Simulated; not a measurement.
# Cl6Cu4Rb2, a composed functional: a self-consistent calculation at fixed positions

Program: an electronic-structure code (development build), plane waves with its own PAW datasets. The cell is a known structure type with other elements put in, then strained and with its atoms displaced. It was generated, and needn't be a real material.

## Input

Lengths are in Å, energies in eV and positions fractional. Keys for the starting density, mixing and convergence are left out.

```yaml
crystal:
  lattice:
    - [4.829441, 5.956469, 0.063236]
    - [4.860573, -5.981338, 0.001004]
    - [-0.037975, -0.029387, -5.71154]
  atoms:
    - { symbol: Cl, position: [0.610442, 0.82307, 0.752482] }
    - { symbol: Cl, position: [0.384426, 0.176434, 0.257426] }
    - { symbol: Cl, position: [0.811886, 0.615184, 0.248006] }
    - { symbol: Cl, position: [0.181812, 0.384656, 0.753434] }
    - { symbol: Cu, position: [0.833025, 0.837025, 0.000717] }
    - { symbol: Cu, position: [0.165529, 0.161492, 0.499711] }
    - { symbol: Cu, position: [0.158863, 0.163421, 0.005517] }
    - { symbol: Cu, position: [0.836824, 0.834206, 0.505634] }
    - { symbol: Rb, position: [0.677561, 0.31853, 0.751946] }
    - { symbol: Rb, position: [0.315622, 0.67821, 0.248127] }
    - { symbol: Cl, position: [0.119335, 0.883904, 0.749386] }
    - { symbol: Cl, position: [0.877444, 0.117283, 0.250188] }
kpoints:
  mp_grid: { grid: [3, 3, 3], shift: [0.0, 0.5, 0.5] }
magnetization:
  spin_polarized: false
scf:
  occupations: { method: fermi_dirac }
  lower_state_search: "off"
hamiltonian:
  pseudopotentials: { kind: paw }
  xc:
    exchange: { pbe: { weight: 1.0, kappa: 1.245, mu: 0.1129 } }
    correlation: pbe
total_charge: 1
basis:
  ecutwfc: 420
```

## Result

- Free energy: -39080.0310 eV per cell, -3256.6692 eV per atom (its zero depends on the PAW datasets)
- Energy extrapolated to zero smearing: -39079.8719 eV per cell
- Valence electrons: 135
- k-points at the start of the run: 14
- Spin: not polarised

Electrons near each atom are the smooth valence density's integral over a sphere (radii in Å: Cl 1.28, Cu 1.40, Rb 1.40). The spheres may overlap, only waves up to 11 Å⁻¹ are summed, and the values aren't ionic charges.

| Atom | Electrons |
|---|---|
| Cl 1 | 6.27 |
| Cl 2 | 6.28 |
| Cl 3 | 6.27 |
| Cl 4 | 6.26 |
| Cu 5 | 18.55 |
| Cu 6 | 18.54 |
| Cu 7 | 18.51 |
| Cu 8 | 18.48 |
| Rb 9 | 7.42 |
| Rb 10 | 7.42 |
| Cl 11 | 6.17 |
| Cl 12 | 6.16 |

Long-wave Fourier components of the smooth valence density, as its integral over the cell times exp(-iG·r), in electrons:

| h k l | d, Å | Re | Im |
|---|---|---|---|
| 0 1 0 | 7.543 | 36.3 | 0.13 |
| 1 0 0 | 7.504 | 35.4 | 0.24 |
| 1 -1 0 | 5.969 | 68.6 | 0.24 |
| 0 0 1 | 5.711 | 0.15 | -0.09 |
| 1 1 0 | 4.845 | -27.9 | -0.38 |
| 1 0 -1 | 4.582 | 2.42 | 0.93 |
| 0 1 -1 | 4.561 | -0.86 | -0.06 |
| 0 1 1 | 4.545 | 0.43 | 0.08 |
| 1 0 1 | 4.508 | -1.68 | 0.62 |
| 1 -1 -1 | 4.148 | 0.23 | 2.09 |
| 1 -1 1 | 4.105 | -0.39 | 1.73 |
| 0 2 0 | 3.771 | -39.6 | -0.52 |
| 2 0 0 | 3.752 | -40.7 | -1.00 |
| 1 1 -1 | 3.719 | 1.38 | -0.33 |

This state isn't known to be the ground state.
